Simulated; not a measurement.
# Fe2HoAs, PBE: a self-consistent calculation at fixed positions

Program: an electronic-structure code (development build), plane waves with its own PAW datasets. The cell is a known structure type with other elements put in, then strained and with its atoms displaced. It was generated, and needn't be a real material.

## Input

Lengths are in Å, energies in eV and positions fractional. Keys for the starting density, mixing and convergence are left out.

```yaml
crystal:
  lattice:
    - [-0.00079, 3.125361, 3.119038]
    - [3.123078, -0.002985, 3.121234]
    - [3.114254, 3.118733, 0.005839]
  atoms:
    - { symbol: Fe, position: [0.272287, 0.305073, 0.215067] }
    - { symbol: Fe, position: [0.729527, 0.708891, 0.767654] }
    - { symbol: Ho, position: [0.019167, 0.994838, 0.973356] }
    - { symbol: As, position: [0.53505, 0.495763, 0.507149] }
kpoints:
  mp_grid: { grid: [5, 5, 5], shift: [0.0, 0.0, 0.5] }
magnetization:
  spin_polarized: false
scf:
  occupations: { method: fermi_dirac }
  lower_state_search: "off"
hamiltonian:
  pseudopotentials: { kind: paw }
  xc: pbe
basis:
  ecutwfc: 420
```

## Result

- Free energy: -25133.5927 eV per cell, -6283.3982 eV per atom (its zero depends on the PAW datasets)
- Energy extrapolated to zero smearing: -25133.2574 eV per cell
- Valence electrons: 68
- k-points at the start of the run: 63
- Spin: not polarised

Electrons near each atom are the smooth valence density's integral over a sphere (radii in Å: Fe 1.40, Ho 1.40, As 1.40). The spheres may overlap, only waves up to 11 Å⁻¹ are summed, and the values aren't ionic charges.

| Atom | Electrons |
|---|---|
| Fe 1 | 15.78 |
| Fe 2 | 15.81 |
| Ho 3 | 19.42 |
| As 4 | 14.21 |

Long-wave Fourier components of the smooth valence density, as its integral over the cell times exp(-iG·r), in electrons:

| h k l | d, Å | Re | Im |
|---|---|---|---|
| 0 1 0 | 3.608 | -3.47 | 0.53 |
| 1 0 0 | 3.605 | 0.85 | 0.62 |
| 1 1 1 | 3.603 | 11.2 | 3.90 |
| 0 0 1 | 3.594 | 8.05 | 3.28 |
| 1 0 1 | 3.123 | 0.44 | -3.21 |
| 0 1 1 | 3.119 | 0.72 | 2.34 |
| 1 1 0 | 3.117 | 2.79 | -2.17 |
| 1 -1 0 | 2.211 | 36.0 | -2.79 |
| 2 1 1 | 2.208 | 34.4 | -3.90 |
| 1 2 1 | 2.208 | 33.4 | -1.07 |
| 0 1 -1 | 2.205 | 34.4 | -2.45 |
| 1 1 2 | 2.204 | 35.9 | 1.46 |
| 1 0 -1 | 2.202 | 35.2 | -5.37 |
| 2 0 1 | 1.885 | 4.33 | 2.58 |

This state isn't known to be the ground state.
